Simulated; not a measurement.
# Mn2Se2, r2SCAN +U: a self-consistent calculation at fixed positions

Program: an electronic-structure code (development build), plane waves with its own PAW datasets. The cell is strained, with displaced atoms. It was generated, and needn't be a real material.

## Input

Lengths are in Å, energies in eV and positions fractional. Keys for the starting density, mixing and convergence are left out.

```yaml
crystal:
  lattice:
    - [-2.736443, -0.037851, 2.786626]
    - [2.680856, -0.06349, 2.731039]
    - [-0.025639, 5.294565, -0.10134]
  atoms:
    - { symbol: Mn, position: [0.980815, 0.999185, 0.003567], spin: 1.35 }
    - { symbol: Mn, position: [0.50292, 0.520608, 0.504641], spin: 1.35 }
    - { symbol: Se, position: [0.014861, 0.990161, 0.528037] }
    - { symbol: Se, position: [0.515796, 0.481846, 0.030987] }
kpoints:
  mp_grid: { grid: [5, 5, 4], shift: [0.5, 0.0, 0.0] }
magnetization:
  spin_polarized: true
scf:
  occupations: { method: fermi_dirac }
hamiltonian:
  pseudopotentials: { kind: paw }
  xc: r2scan
  hubbard:
    projectors: all-electron-ortho-atomic
    sites: [{ species: Mn, l: d, u_eff: 3.62 }]
    double_counting: amf
basis:
  ecutwfc: 500
```

## Result

- Free energy: -18770.3421 eV per cell, -4692.5855 eV per atom (its zero depends on the PAW datasets)
- Energy extrapolated to zero smearing: -18770.3421 eV per cell
- Valence electrons: 62
- k-points at the start of the run: 51
- Spin: collinear
- Total spin moment of the cell: about 2.0 μB

Electrons near each atom are the smooth valence density's integral over a sphere (radii in Å: Mn 1.40, Se 1.40). The spheres may overlap, only waves up to 11 Å⁻¹ are summed, and the values aren't ionic charges. The spin moments are the program's own, from other spheres that don't overlap.

| Atom | Electrons | Spin moment, μB |
|---|---|---|
| Mn 1 | 13.91 | 0.89 |
| Mn 2 | 13.91 | 0.88 |
| Se 3 | 15.26 | 0.03 |
| Se 4 | 15.27 | 0.03 |

Long-wave Fourier components of the smooth valence density, as its integral over the cell times exp(-iG·r), in electrons:

| h k l | d, Å | Re | Im |
|---|---|---|---|
| 0 0 1 | 5.292 | -0.05 | -0.17 |
| 1 0 0 | 3.904 | -0.06 | 1.71 |
| 0 1 0 | 3.825 | 0.14 | 0.92 |
| 1 0 -1 | 3.171 | -1.48 | -0.40 |
| 0 1 -1 | 3.150 | -0.64 | -6.95 |
| 1 0 1 | 3.113 | -0.57 | 6.84 |
| 0 1 1 | 3.052 | -1.35 | 0.33 |
| 1 1 0 | 2.757 | 40.0 | -0.39 |
| 1 -1 0 | 2.708 | 39.2 | -1.51 |
| 0 0 2 | 2.646 | 37.6 | -8.18 |
| 1 1 -1 | 2.484 | -0.12 | 3.04 |
| 1 -1 1 | 2.421 | -0.27 | -0.56 |
| 1 1 1 | 2.408 | 0.12 | 2.74 |
| 1 -1 -1 | 2.401 | 0.00 | -0.38 |

A later search on this cell and these settings reached a state 3.0 meV per atom lower, so the state above isn't the ground state.
